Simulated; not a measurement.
# K2CdSe2F6, LDA: a self-consistent calculation at fixed positions

Program: an electronic-structure code (development build), plane waves with its own PAW datasets. The cell is a known structure type with other elements put in, at an estimated volume. It was generated, and needn't be a real material.

## Input

Lengths are in Å, energies in eV and positions fractional. Keys for the starting density, mixing and convergence are left out.

```yaml
crystal:
  lattice:
    - [5.807379, 0.0, 0.0]
    - [-2.90369, 5.029338, 0.0]
    - [0.0, -3.352889, 6.438011]
  atoms:
    - { symbol: K, position: [0.80396, 0.60782, 0.41178] }
    - { symbol: K, position: [0.19604, 0.39218, 0.58822] }
    - { symbol: Cd, position: [0.0, 0.0, 0.0] }
    - { symbol: Se, position: [0.624, 0.2479, 0.8719] }
    - { symbol: Se, position: [0.376, 0.7521, 0.1281] }
    - { symbol: F, position: [0.74196, 0.01822, 0.76018] }
    - { symbol: F, position: [0.74196, 0.48392, 0.76018] }
    - { symbol: F, position: [0.27626, 0.01822, 0.76018] }
    - { symbol: F, position: [0.25804, 0.98178, 0.23982] }
    - { symbol: F, position: [0.72374, 0.98178, 0.23982] }
    - { symbol: F, position: [0.25804, 0.51608, 0.23982] }
kpoints:
  mp_grid: { grid: [4, 4, 3], shift: [0.0, 0.0, 0.0] }
magnetization:
  spin_polarized: false
scf:
  occupations: { method: fermi_dirac }
  lower_state_search: "off"
hamiltonian:
  pseudopotentials: { kind: paw }
  xc: lda
basis:
  ecutwfc: 420
```

## Result

- Free energy: -26629.8014 eV per cell, -2420.8910 eV per atom (its zero depends on the PAW datasets)
- Energy extrapolated to zero smearing: -26629.7017 eV per cell
- Valence electrons: 112
- k-points at the start of the run: 26
- Spin: not polarised

Electrons near each atom are the smooth valence density's integral over a sphere (radii in Å: K 1.40, Cd 1.40, Se 1.40, F 0.96). The spheres may overlap, only waves up to 11 Å⁻¹ are summed, and the values aren't ionic charges.

| Atom | Electrons |
|---|---|
| K 1 | 7.81 |
| K 2 | 7.81 |
| Cd 3 | 18.71 |
| Se 4 | 16.77 |
| Se 5 | 16.77 |
| F 6 | 6.79 |
| F 7 | 6.78 |
| F 8 | 6.78 |
| F 9 | 6.79 |
| F 10 | 6.78 |
| F 11 | 6.78 |

Long-wave Fourier components of the smooth valence density, as its integral over the cell times exp(-iG·r), in electrons:

| h k l | d, Å | Re | Im |
|---|---|---|---|
| 0 0 1 | 6.438 | 27.9 | 0.00 |
| 1 -1 0 | 4.867 | -0.97 | 0.00 |
| 1 0 0 | 4.867 | -0.95 | 0.00 |
| 0 1 -1 | 4.867 | -0.95 | 0.00 |
| 0 1 0 | 4.461 | 18.8 | 0.00 |
| 1 0 -1 | 4.461 | 18.8 | 0.00 |
| 1 -1 1 | 4.461 | 18.7 | 0.00 |
| 1 -1 -1 | 3.483 | -18.0 | 0.00 |
| 1 0 1 | 3.483 | -18.0 | 0.00 |
| 0 1 -2 | 3.483 | -18.0 | 0.00 |
| 0 0 2 | 3.219 | -15.0 | 0.00 |
| 0 1 1 | 3.063 | 43.5 | 0.00 |
| 1 0 -2 | 3.063 | 43.5 | 0.00 |
| 1 -1 2 | 3.063 | 43.5 | 0.00 |

This state isn't known to be the ground state.
